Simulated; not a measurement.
# Nb2Ag4S8Na2, r2SCAN: a self-consistent calculation at fixed positions

Program: an electronic-structure code (development build), plane waves with its own PAW datasets. The cell is a known structure type with other elements put in, at an estimated volume. It was generated, and needn't be a real material.

## Input

Lengths are in Å, energies in eV and positions fractional. Keys for the starting density, mixing and convergence are left out.

```yaml
crystal:
  lattice:
    - [-7.626023, 0.0, 0.0]
    - [0.0, 0.0, 5.686052]
    - [0.0, 9.428528, 2.843026]
  atoms:
    - { symbol: Nb, position: [0.75, 0.8638, 0.7756] }
    - { symbol: Nb, position: [0.25, 0.6394, 0.2244] }
    - { symbol: Ag, position: [0.75, 0.3578, 0.7884] }
    - { symbol: Ag, position: [0.25, 0.1462, 0.2116] }
    - { symbol: Ag, position: [0.5, 0.728, 0.0] }
    - { symbol: Ag, position: [0.0, 0.728, 0.0] }
    - { symbol: S, position: [0.75, 0.9936, 0.986] }
    - { symbol: S, position: [0.25, 0.9796, 0.014] }
    - { symbol: S, position: [0.4995, 0.616, 0.7842] }
    - { symbol: S, position: [0.5005, 0.4002, 0.2158] }
    - { symbol: S, position: [0.0005, 0.616, 0.7842] }
    - { symbol: S, position: [0.9995, 0.4002, 0.2158] }
    - { symbol: S, position: [0.75, 0.215, 0.5802] }
    - { symbol: S, position: [0.25, 0.7952, 0.4198] }
    - { symbol: Na, position: [0.75, 0.8259, 0.3614] }
    - { symbol: Na, position: [0.25, 0.1873, 0.6386] }
kpoints:
  mp_grid: { grid: [3, 4, 2], shift: [0.0, 0.5, 0.5] }
magnetization:
  spin_polarized: false
scf:
  occupations: { method: fermi_dirac }
  lower_state_search: "off"
hamiltonian:
  pseudopotentials: { kind: paw }
  xc: r2scan
basis:
  ecutwfc: 500
```

## Result

- Free energy: -49777.3122 eV per cell, -3111.0820 eV per atom (its zero depends on the PAW datasets)
- Energy extrapolated to zero smearing: -49777.3122 eV per cell
- Valence electrons: 168
- k-points at the start of the run: 8
- Spin: not polarised

Electrons near each atom are the smooth valence density's integral over a sphere (radii in Å: Nb 1.40, Ag 1.40, S 1.32, Na 1.40). The spheres may overlap, only waves up to 11 Å⁻¹ are summed, and the values aren't ionic charges.

| Atom | Electrons |
|---|---|
| Nb 1 | 11.53 |
| Nb 2 | 11.53 |
| Ag 3 | 18.40 |
| Ag 4 | 18.40 |
| Ag 5 | 18.42 |
| Ag 6 | 18.42 |
| S 7 | 5.54 |
| S 8 | 5.54 |
| S 9 | 5.46 |
| S 10 | 5.46 |
| S 11 | 5.46 |
| S 12 | 5.46 |
| S 13 | 5.37 |
| S 14 | 5.37 |
| Na 15 | 8.03 |
| Na 16 | 8.03 |

Long-wave Fourier components of the smooth valence density, as its integral over the cell times exp(-iG·r), in electrons:

| h k l | d, Å | Re | Im |
|---|---|---|---|
| 0 0 1 | 9.428 | 43.8 | 0.00 |
| 1 0 1 | 5.929 | -47.2 | 0.00 |
| 1 0 -1 | 5.929 | 47.2 | 0.00 |
| 0 1 0 | 5.444 | -1.21 | 23.6 |
| 0 1 1 | 5.444 | -1.21 | 23.6 |
| 0 0 2 | 4.714 | -19.6 | 0.00 |
| 1 1 0 | 4.431 | -4.94 | -6.80 |
| 1 1 1 | 4.431 | 4.94 | 6.80 |
| 1 -1 0 | 4.431 | 4.94 | -6.80 |
| 1 -1 -1 | 4.431 | -4.94 | 6.80 |
| 0 1 2 | 4.217 | -8.69 | 34.3 |
| 0 1 -1 | 4.217 | -8.69 | 34.3 |
| 1 0 2 | 4.010 | -28.4 | 0.00 |
| 1 0 -2 | 4.010 | 28.4 | 0.00 |

This state isn't known to be the ground state.
